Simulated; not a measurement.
# F6TlCs3O, r2SCAN: a self-consistent calculation at fixed positions

Program: an electronic-structure code (development build), plane waves with its own PAW datasets. The cell is a crystal's, with a point defect. It was generated, and needn't be a real material.

## Input

Lengths are in Å, energies in eV and positions fractional. Keys for the starting density, mixing and convergence are left out.

```yaml
crystal:
  lattice:
    - [-0.00831, 6.965165, 0.027428]
    - [6.954152, -0.00831, 0.00933]
    - [3.466298, 3.458957, -4.917229]
  atoms:
    - { symbol: F, position: [0.002259, 0.298018, 0.989359] }
    - { symbol: F, position: [0.280568, 0.003081, 0.003606] }
    - { symbol: F, position: [0.995432, 0.708354, 0.018446] }
    - { symbol: F, position: [0.716599, 0.0034, 0.996359] }
    - { symbol: Tl, position: [0.980939, 0.001696, 0.009814] }
    - { symbol: F, position: [0.216544, 0.206357, 0.568845] }
    - { symbol: F, position: [0.793112, 0.790796, 0.414713] }
    - { symbol: Cs, position: [0.498134, 0.495612, 0.011116] }
    - { symbol: Cs, position: [0.736663, 0.242726, 0.508949] }
    - { symbol: Cs, position: [0.243332, 0.749961, 0.486811] }
    - { symbol: O, position: [0.85902, 0.712694, 0.008414] }
kpoints:
  mp_grid: { grid: [3, 3, 4], shift: [0.5, 0.0, 0.0] }
magnetization:
  spin_polarized: false
scf:
  occupations: { method: fermi_dirac }
  lower_state_search: "off"
hamiltonian:
  pseudopotentials: { kind: paw }
  xc: r2scan
basis:
  ecutwfc: 500
```

## Result

- Free energy: -33934.7242 eV per cell, -3084.9749 eV per atom (its zero depends on the PAW datasets)
- Energy extrapolated to zero smearing: -33934.7242 eV per cell
- Valence electrons: 88
- k-points at the start of the run: 19
- Spin: not polarised

Electrons near each atom are the smooth valence density's integral over a sphere (radii in Å: F 0.96, Tl 1.40, Cs 1.40, O 0.95). The spheres may overlap, only waves up to 11 Å⁻¹ are summed, and the values aren't ionic charges.

| Atom | Electrons |
|---|---|
| F 1 | 6.77 |
| F 2 | 6.75 |
| F 3 | 8.22 |
| F 4 | 6.82 |
| Tl 5 | 12.03 |
| F 6 | 6.72 |
| F 7 | 6.76 |
| Cs 8 | 6.69 |
| Cs 9 | 6.70 |
| Cs 10 | 6.70 |
| O 11 | 7.56 |

Long-wave Fourier components of the smooth valence density, as its integral over the cell times exp(-iG·r), in electrons:

| h k l | d, Å | Re | Im |
|---|---|---|---|
| 1 0 0 | 5.712 | 20.9 | 5.54 |
| 0 1 0 | 5.692 | 16.3 | 4.76 |
| 0 1 1 | 5.678 | 17.4 | 4.87 |
| 1 0 1 | 5.670 | 20.6 | 5.05 |
| 0 0 1 | 4.936 | 23.8 | -2.30 |
| 1 -1 0 | 4.927 | 14.5 | -4.05 |
| 1 1 1 | 4.915 | 6.63 | 1.92 |
| 1 1 0 | 3.496 | -1.19 | 3.72 |
| 1 -1 -1 | 3.493 | 7.80 | -0.69 |
| 2 0 1 | 3.482 | 31.1 | 6.62 |
| 1 -1 1 | 3.481 | 5.09 | -3.29 |
| 0 2 1 | 3.477 | 28.6 | -1.08 |
| 1 1 2 | 3.470 | 0.26 | 1.82 |
| 1 0 -1 | 2.984 | 8.36 | 5.46 |

This state isn't known to be the ground state.
